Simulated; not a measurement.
# HoNiSb, PBE: a self-consistent calculation at fixed positions

Program: an electronic-structure code (development build), plane waves with its own PAW datasets. The cell is a known structure type with other elements put in, then strained and with its atoms displaced. It was generated, and needn't be a real material.

## Input

Lengths are in Å, energies in eV and positions fractional. Keys for the starting density, mixing and convergence are left out.

```yaml
crystal:
  lattice:
    - [-0.017981, 3.079733, 3.077176]
    - [3.062119, -0.006897, 3.066093]
    - [3.055305, 3.061835, -8.3e-05]
  atoms:
    - { symbol: Ho, position: [0.494277, 0.516788, 0.504373] }
    - { symbol: Ni, position: [0.248888, 0.264142, 0.248672] }
    - { symbol: Sb, position: [0.012387, 0.998443, 0.008428] }
kpoints:
  mp_grid: { grid: [5, 5, 5], shift: [0.5, 0.0, 0.5] }
magnetization:
  spin_polarized: false
scf:
  occupations: { method: fermi_dirac }
  lower_state_search: "off"
hamiltonian:
  pseudopotentials: { kind: paw }
  xc: pbe
basis:
  ecutwfc: 420
```

## Result

- Free energy: -23643.1236 eV per cell, -7881.0412 eV per atom (its zero depends on the PAW datasets)
- Energy extrapolated to zero smearing: -23642.7706 eV per cell
- Valence electrons: 54
- k-points at the start of the run: 63
- Spin: not polarised

Electrons near each atom are the smooth valence density's integral over a sphere (radii in Å: Ho 1.40, Ni 1.38, Sb 1.40). The spheres may overlap, only waves up to 11 Å⁻¹ are summed, and the values aren't ionic charges.

| Atom | Electrons |
|---|---|
| Ho 1 | 19.21 |
| Ni 2 | 17.95 |
| Sb 3 | 13.38 |

Long-wave Fourier components of the smooth valence density, as its integral over the cell times exp(-iG·r), in electrons:

| h k l | d, Å | Re | Im |
|---|---|---|---|
| 1 0 0 | 3.564 | -4.89 | -16.1 |
| 0 1 0 | 3.547 | -6.18 | -12.9 |
| 0 0 1 | 3.537 | -4.84 | -14.8 |
| 1 1 1 | 3.537 | -3.89 | 14.9 |
| 1 0 1 | 3.074 | 8.99 | -1.28 |
| 1 1 0 | 3.072 | 9.05 | -0.44 |
| 0 1 1 | 3.068 | 8.96 | -1.11 |
| 1 -1 0 | 2.180 | 27.8 | 1.97 |
| 2 1 1 | 2.177 | 27.8 | -2.64 |
| 1 0 -1 | 2.175 | 27.9 | 0.48 |
| 0 1 -1 | 2.169 | 27.7 | -1.49 |
| 1 2 1 | 2.167 | 27.4 | -4.58 |
| 1 1 2 | 2.163 | 27.6 | -3.10 |
| 2 0 1 | 1.860 | -3.57 | 8.27 |

This state isn't known to be the ground state.
